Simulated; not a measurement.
# Ca2H2I2, r2SCAN0: a self-consistent calculation at fixed positions

Program: an electronic-structure code (development build), plane waves with its own PAW datasets. The cell matches entry 9009167 of the Crystallography Open Database, at 1.000 times its volume per atom.

## Input

Lengths are in Å, energies in eV and positions fractional. Keys for the starting density, mixing and convergence are left out.

```yaml
crystal:
  lattice:
    - [4.07051, 0.0, 0.0]
    - [0.0, 4.07051, 0.0]
    - [0.0, 0.0, 8.939924]
  atoms:
    - { symbol: Ca, position: [0.0, 0.5, 0.16] }
    - { symbol: Ca, position: [0.5, 0.0, 0.84] }
    - { symbol: H, position: [0.0, 0.0, 0.0] }
    - { symbol: H, position: [0.5, 0.5, 0.0] }
    - { symbol: I, position: [0.0, 0.5, 0.675] }
    - { symbol: I, position: [0.5, 0.0, 0.325] }
kpoints:
  mp_grid: { grid: [3, 3, 1], shift: [0, 0, 0] }
magnetization:
  spin_polarized: false
scf:
  occupations: { method: fermi_dirac }
hamiltonian:
  pseudopotentials: { kind: paw }
  xc: r2scan0
basis:
  ecutwfc: 500
```

## Result

The hybrid ran on the mesh above. Its free energy and density were then corrected to a 5×5×2 mesh, by adding the change that an r2SCAN run showed between the two meshes.

- Free energy: -18738.9189 eV per cell, -3123.1531 eV per atom (its zero depends on the PAW datasets)
- Valence electrons: 56
- k-points at the start of the run: 3
- Spin: not polarised

Electrons near each atom are the smooth valence density's integral over a sphere (radii in Å: Ca 1.40, H 0.66, I 1.40). The spheres may overlap, only waves up to 11 Å⁻¹ are summed, and the values aren't ionic charges.

| Atom | Electrons |
|---|---|
| Ca 1 | 8.28 |
| Ca 2 | 8.28 |
| H 3 | 0.64 |
| H 4 | 0.64 |
| I 5 | 15.17 |
| I 6 | 15.17 |

Long-wave Fourier components of the smooth valence density, as its integral over the cell times exp(-iG·r), in electrons:

| h k l | d, Å | Re | Im |
|---|---|---|---|
| 0 0 1 | 8.940 | -2.70 | 0.00 |
| 0 0 2 | 4.470 | -19.6 | 0.00 |
| 0 1 1 | 3.705 | 0.00 | -10.4 |
| 0 1 -1 | 3.705 | 0.00 | 10.4 |
| 1 0 1 | 3.705 | 0.00 | 10.4 |
| 1 0 -1 | 3.705 | 0.00 | -10.4 |
| 0 1 2 | 3.010 | 0.00 | 26.5 |
| 0 1 -2 | 3.010 | 0.00 | -26.5 |
| 1 0 2 | 3.010 | 0.00 | -26.5 |
| 1 0 -2 | 3.010 | 0.00 | 26.5 |
| 0 0 3 | 2.980 | 10.4 | 0.00 |
| 1 1 0 | 2.878 | -28.6 | 0.00 |
| 1 -1 0 | 2.878 | -28.6 | 0.00 |
| 1 1 1 | 2.740 | 4.39 | 0.00 |

This state isn't known to be the ground state.
